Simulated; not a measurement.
# N2SbTh2, PBE: a self-consistent calculation at fixed positions

Program: an electronic-structure code (development build), plane waves with its own PAW datasets. The cell matches entry 2106251 of the Crystallography Open Database, at 1.046 times its volume per atom.

## Input

Lengths are in Å, energies in eV and positions fractional. Keys for the starting density, mixing and convergence are left out.

```yaml
crystal:
  lattice:
    - [0.0, 4.110071, 0.0]
    - [4.110071, 0.0, 0.0]
    - [2.055036, 2.055036, -6.887339]
  atoms:
    - { symbol: "N", position: [0.25, 0.75, 0.5] }
    - { symbol: "N", position: [0.75, 0.25, 0.5] }
    - { symbol: Sb, position: [0.0, 0.0, 0.0] }
    - { symbol: Th, position: [0.344, 0.344, 0.312] }
    - { symbol: Th, position: [0.656, 0.656, 0.688] }
kpoints:
  mp_grid: { grid: [5, 5, 3], shift: [0.0, 0.0, 0.5] }
magnetization:
  spin_polarized: false
scf:
  occupations: { method: fermi_dirac }
  lower_state_search: "off"
hamiltonian:
  pseudopotentials: { kind: paw }
  xc: pbe
basis:
  ecutwfc: 420
```

## Result

- Free energy: -33726.9462 eV per cell, -6745.3892 eV per atom (its zero depends on the PAW datasets)
- Energy extrapolated to zero smearing: -33726.9130 eV per cell
- Valence electrons: 49
- k-points at the start of the run: 24
- Spin: not polarised

Electrons near each atom are the smooth valence density's integral over a sphere (radii in Å: N 1.02, Sb 1.40, Th 1.40). The spheres may overlap, only waves up to 11 Å⁻¹ are summed, and the values aren't ionic charges.

| Atom | Electrons |
|---|---|
| N 1 | 4.86 |
| N 2 | 4.86 |
| Sb 3 | 13.08 |
| Th 4 | 8.57 |
| Th 5 | 8.57 |

Long-wave Fourier components of the smooth valence density, as its integral over the cell times exp(-iG·r), in electrons:

| h k l | d, Å | Re | Im |
|---|---|---|---|
| 0 0 1 | 6.887 | -3.39 | 0.00 |
| 0 1 0 | 3.938 | 4.25 | 0.00 |
| 1 0 0 | 3.938 | 4.25 | 0.00 |
| 0 1 1 | 3.938 | 4.25 | 0.00 |
| 1 0 1 | 3.938 | 4.25 | 0.00 |
| 0 0 2 | 3.444 | 10.7 | 0.00 |
| 0 1 2 | 3.062 | 16.9 | 0.00 |
| 0 1 -1 | 3.062 | 16.9 | 0.00 |
| 1 0 2 | 3.062 | 16.9 | 0.00 |
| 1 0 -1 | 3.062 | 16.9 | 0.00 |
| 1 1 1 | 2.906 | 8.98 | 0.00 |
| 1 -1 0 | 2.906 | 8.98 | 0.00 |
| 1 1 0 | 2.678 | 12.0 | 0.00 |
| 1 1 2 | 2.678 | 12.0 | 0.00 |

This state isn't known to be the ground state.
